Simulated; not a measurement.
# EuCuGa3Yb2Cl4Na2, r2SCAN: a self-consistent calculation at fixed positions

Program: an electronic-structure code (development build), plane waves with its own PAW datasets. The cell is a stack of two films. It was generated, and needn't be a real material.

## Input

Lengths are in Å, energies in eV and positions fractional. Keys for the starting density, mixing and convergence are left out.

```yaml
crystal:
  lattice:
    - [6.533525, 0.141729, -0.249164]
    - [1.195037, -3.843047, -0.058345]
    - [-0.43738, 0.028499, 11.961045]
  atoms:
    - { symbol: Eu, position: [0.248904, 0.305964, 0.043255] }
    - { symbol: Cu, position: [0.608838, 0.597447, 0.181689] }
    - { symbol: Ga, position: [0.929093, 0.450039, 0.278171] }
    - { symbol: Ga, position: [0.804756, 0.031314, 0.107386] }
    - { symbol: Ga, position: [0.185444, 0.833897, 0.230413] }
    - { symbol: Yb, position: [0.894288, 0.483165, 0.515126] }
    - { symbol: Yb, position: [0.81395, 0.065632, 0.846103] }
    - { symbol: Cl, position: [0.659537, 0.118524, 0.602024] }
    - { symbol: Cl, position: [0.570419, 0.696337, 0.932056] }
    - { symbol: Cl, position: [0.141298, 0.877513, 0.439093] }
    - { symbol: Cl, position: [0.065077, 0.416638, 0.749224] }
    - { symbol: Na, position: [0.414944, 0.206786, 0.364565] }
    - { symbol: Na, position: [0.366114, 0.7931, 0.689386] }
kpoints:
  mp_grid: { grid: [3, 5, 2], shift: [0.0, 0.0, 0.5] }
magnetization:
  spin_polarized: false
scf:
  occupations: { method: gaussian, width: 0.0669 }
  lower_state_search: standard
hamiltonian:
  pseudopotentials: { kind: paw }
  xc: r2scan
basis:
  ecutwfc: 500
```

## Result

- Free energy: -61710.6403 eV per cell, -4746.9723 eV per atom (its zero depends on the PAW datasets)
- Energy extrapolated to zero smearing: -61710.6279 eV per cell
- Valence electrons: 169
- k-points at the start of the run: 15
- Spin: not polarised

Electrons near each atom are the smooth valence density's integral over a sphere (radii in Å: Eu 1.40, Cu 1.40, Ga 1.40, Yb 1.40, Cl 1.28, Na 1.40). The spheres may overlap, only waves up to 11 Å⁻¹ are summed, and the values aren't ionic charges.

| Atom | Electrons |
|---|---|
| Eu 1 | 14.69 |
| Cu 2 | 18.53 |
| Ga 3 | 12.19 |
| Ga 4 | 11.98 |
| Ga 5 | 12.10 |
| Yb 6 | 22.13 |
| Yb 7 | 22.09 |
| Cl 8 | 6.29 |
| Cl 9 | 6.26 |
| Cl 10 | 6.33 |
| Cl 11 | 6.27 |
| Na 12 | 8.28 |
| Na 13 | 8.18 |

Long-wave Fourier components of the smooth valence density, as its integral over the cell times exp(-iG·r), in electrons:

| h k l | d, Å | Re | Im |
|---|---|---|---|
| 0 0 1 | 11.935 | 8.24 | -20.6 |
| 1 0 0 | 6.270 | 19.3 | 25.7 |
| 0 0 2 | 5.968 | -8.78 | -9.77 |
| 1 0 -1 | 5.717 | -4.23 | -0.69 |
| 1 0 1 | 5.398 | -24.9 | 6.63 |
| 1 0 -2 | 4.481 | 9.23 | -9.48 |
| 1 0 2 | 4.180 | 4.91 | 12.7 |
| 0 0 3 | 3.978 | -33.0 | 7.92 |
| 0 1 0 | 3.868 | -8.07 | -5.36 |
| 1 1 0 | 3.791 | 0.70 | -13.4 |
| 0 1 -1 | 3.688 | 12.1 | -23.1 |
| 0 1 1 | 3.672 | 27.6 | 16.8 |
| 1 1 -1 | 3.666 | 31.6 | 12.5 |
| 1 1 1 | 3.563 | 0.25 | 21.4 |

This state isn't known to be the ground state.
